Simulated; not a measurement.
# Ba3In2O6, a composed functional: a self-consistent calculation at fixed positions

Program: an electronic-structure code (development build), plane waves with its own PAW datasets. The cell is strained, with displaced atoms. It was generated, and needn't be a real material.

## Input

Lengths are in Å, energies in eV and positions fractional. Keys for the starting density, mixing and convergence are left out.

```yaml
crystal:
  lattice:
    - [0.001388, 4.207694, -0.013752]
    - [4.196549, 0.001388, -0.006925]
    - [2.116918, 2.140187, -10.8962]
  atoms:
    - { symbol: Ba, position: [0.488522, 0.494541, 0.004751] }
    - { symbol: Ba, position: [0.262032, 0.28534, 0.356409] }
    - { symbol: Ba, position: [0.636905, 0.690244, 0.636642] }
    - { symbol: In, position: [0.08056, 0.121049, 0.80854] }
    - { symbol: In, position: [0.922645, 0.893274, 0.197361] }
    - { symbol: O, position: [0.624758, 0.027353, 0.810571] }
    - { symbol: O, position: [0.039101, 0.543047, 0.836269] }
    - { symbol: O, position: [0.488425, 0.855839, 0.173364] }
    - { symbol: O, position: [0.929934, 0.389275, 0.17061] }
    - { symbol: O, position: [0.226857, 0.21204, 0.599788] }
    - { symbol: O, position: [0.857774, 0.822159, 0.4033] }
kpoints:
  mp_grid: { grid: [4, 5, 2], shift: [0.5, 0.5, 0.0] }
magnetization:
  spin_polarized: false
scf:
  occupations: { method: fermi_dirac }
  lower_state_search: "off"
hamiltonian:
  pseudopotentials: { kind: paw }
  xc: { exchange: pbe, correlation: lyp }
basis:
  ecutwfc: 420
```

## Result

- Free energy: -32437.9821 eV per cell, -2948.9075 eV per atom (its zero depends on the PAW datasets)
- Energy extrapolated to zero smearing: -32437.9755 eV per cell
- Valence electrons: 92
- k-points at the start of the run: 20
- Spin: not polarised

Electrons near each atom are the smooth valence density's integral over a sphere (radii in Å: Ba 1.40, In 1.40, O 0.95). The spheres may overlap, only waves up to 11 Å⁻¹ are summed, and the values aren't ionic charges.

| Atom | Electrons |
|---|---|
| Ba 1 | 7.43 |
| Ba 2 | 7.43 |
| Ba 3 | 7.40 |
| In 4 | 12.01 |
| In 5 | 11.88 |
| O 6 | 5.69 |
| O 7 | 5.73 |
| O 8 | 5.72 |
| O 9 | 5.70 |
| O 10 | 5.56 |
| O 11 | 5.60 |

Long-wave Fourier components of the smooth valence density, as its integral over the cell times exp(-iG·r), in electrons:

| h k l | d, Å | Re | Im |
|---|---|---|---|
| 0 0 1 | 10.886 | 6.97 | -0.42 |
| 0 0 2 | 5.443 | -21.2 | -0.50 |
| 1 0 1 | 4.136 | 6.08 | 0.12 |
| 1 0 0 | 4.126 | 11.9 | 1.33 |
| 0 1 1 | 4.123 | 6.85 | -0.12 |
| 0 1 0 | 4.118 | 8.23 | -0.21 |
| 1 0 2 | 3.650 | -8.84 | 4.84 |
| 0 1 2 | 3.638 | -7.19 | 1.77 |
| 1 0 -1 | 3.630 | -5.37 | 4.58 |
| 0 0 3 | 3.628 | -19.1 | 0.12 |
| 0 1 -1 | 3.628 | -12.0 | 0.71 |
| 1 0 3 | 3.036 | -14.8 | -5.71 |
| 0 1 3 | 3.027 | -13.8 | -3.48 |
| 0 1 -2 | 3.017 | -16.5 | -1.56 |

This state isn't known to be the ground state.
